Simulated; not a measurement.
# CdH, PBE: a self-consistent calculation at fixed positions

Program: an electronic-structure code (development build), plane waves with its own PAW datasets. The cell is a crystal's, with a point defect. It was generated, and needn't be a real material.

## Input

Lengths are in Å, energies in eV and positions fractional. Keys for the starting density, mixing and convergence are left out.

```yaml
crystal:
  lattice:
    - [0.039822, 2.502359, 2.481741]
    - [2.519202, 0.020214, 2.501349]
    - [2.58118, 2.583946, -0.041765]
  atoms:
    - { symbol: Cd, position: [0.000509, 0.049621, 0.010327] }
    - { symbol: H, position: [0.591223, 0.584936, 0.326588] }
kpoints:
  mp_grid: { grid: [6, 6, 6], shift: [0.5, 0.0, 0.0] }
magnetization:
  spin_polarized: false
scf:
  occupations: { method: fermi_dirac }
  lower_state_search: "off"
hamiltonian:
  pseudopotentials: { kind: paw }
  xc: pbe
basis:
  ecutwfc: 420
```

## Result

- Free energy: -8269.1605 eV per cell, -4134.5802 eV per atom (its zero depends on the PAW datasets)
- Energy extrapolated to zero smearing: -8269.1446 eV per cell
- Valence electrons: 21
- k-points at the start of the run: 108
- Spin: not polarised

Electrons near each atom are the smooth valence density's integral over a sphere (radii in Å: Cd 1.40, H 0.66). The spheres may overlap, only waves up to 11 Å⁻¹ are summed, and the values aren't ionic charges.

| Atom | Electrons |
|---|---|
| Cd 1 | 18.60 |
| H 2 | 0.54 |

Long-wave Fourier components of the smooth valence density, as its integral over the cell times exp(-iG·r), in electrons:

| h k l | d, Å | Re | Im |
|---|---|---|---|
| 0 0 1 | 2.987 | 13.1 | -1.47 |
| 1 1 1 | 2.922 | 11.6 | -4.89 |
| 0 1 0 | 2.891 | 11.9 | -3.69 |
| 1 0 0 | 2.861 | 12.5 | 0.31 |
| 1 0 1 | 2.531 | 12.3 | -0.52 |
| 0 1 1 | 2.529 | 11.4 | -4.03 |
| 1 1 0 | 2.512 | 11.4 | -4.14 |
| 1 1 2 | 1.826 | 7.55 | -3.25 |
| 0 1 -1 | 1.805 | 7.81 | -2.28 |
| 1 0 -1 | 1.789 | 7.92 | 0.20 |
| 1 2 1 | 1.775 | 6.32 | -5.18 |
| 2 1 1 | 1.762 | 7.47 | -3.08 |
| 1 -1 0 | 1.754 | 7.66 | 2.34 |
| 1 0 2 | 1.554 | 6.27 | -1.05 |

This state isn't known to be the ground state.
